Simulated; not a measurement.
# Sn2K2Ca2, PBE: a self-consistent calculation at fixed positions

Program: an electronic-structure code (development build), plane waves with its own PAW datasets. The cell is a known structure type with other elements put in, at an estimated volume. It was generated, and needn't be a real material.

## Input

Lengths are in Å, energies in eV and positions fractional. Keys for the starting density, mixing and convergence are left out.

```yaml
crystal:
  lattice:
    - [5.047526, 0.0, 0.0]
    - [0.0, 5.047526, 0.0]
    - [0.0, 0.0, 8.441399]
  atoms:
    - { symbol: Sn, position: [0.25, 0.25, 0.7285] }
    - { symbol: Sn, position: [0.75, 0.75, 0.2715] }
    - { symbol: K, position: [0.75, 0.25, 0.5] }
    - { symbol: K, position: [0.25, 0.75, 0.5] }
    - { symbol: Ca, position: [0.25, 0.25, 0.1678] }
    - { symbol: Ca, position: [0.75, 0.75, 0.8322] }
kpoints:
  mp_grid: { grid: [4, 4, 2], shift: [0.5, 0.5, 0.5] }
magnetization:
  spin_polarized: false
scf:
  occupations: { method: fermi_dirac }
  lower_state_search: "off"
hamiltonian:
  pseudopotentials: { kind: paw }
  xc: pbe
basis:
  ecutwfc: 420
```

## Result

- Free energy: -18757.1391 eV per cell, -3126.1898 eV per atom (its zero depends on the PAW datasets)
- Energy extrapolated to zero smearing: -18756.9856 eV per cell
- Valence electrons: 66
- k-points at the start of the run: 3
- Spin: not polarised

Electrons near each atom are the smooth valence density's integral over a sphere (radii in Å: Sn 1.40, K 1.40, Ca 1.40). The spheres may overlap, only waves up to 11 Å⁻¹ are summed, and the values aren't ionic charges.

| Atom | Electrons |
|---|---|
| Sn 1 | 12.24 |
| Sn 2 | 12.24 |
| K 3 | 7.98 |
| K 4 | 7.98 |
| Ca 5 | 8.27 |
| Ca 6 | 8.27 |

Long-wave Fourier components of the smooth valence density, as its integral over the cell times exp(-iG·r), in electrons:

| h k l | d, Å | Re | Im |
|---|---|---|---|
| 0 0 1 | 8.441 | -10.9 | 0.00 |
| 0 1 1 | 4.332 | 8.73 | 0.00 |
| 0 1 -1 | 4.332 | -8.73 | 0.00 |
| 1 0 1 | 4.332 | 8.73 | 0.00 |
| 1 0 -1 | 4.332 | -8.73 | 0.00 |
| 0 0 2 | 4.221 | -14.5 | 0.00 |
| 1 1 0 | 3.569 | -19.6 | 0.00 |
| 1 -1 0 | 3.569 | 19.6 | 0.00 |
| 1 1 1 | 3.287 | -14.3 | 0.00 |
| 1 1 -1 | 3.287 | -14.3 | 0.00 |
| 1 -1 1 | 3.287 | 14.3 | 0.00 |
| 1 -1 -1 | 3.287 | 14.3 | 0.00 |
| 0 1 2 | 3.238 | -14.8 | 0.00 |
| 0 1 -2 | 3.238 | 14.8 | 0.00 |

This state isn't known to be the ground state.
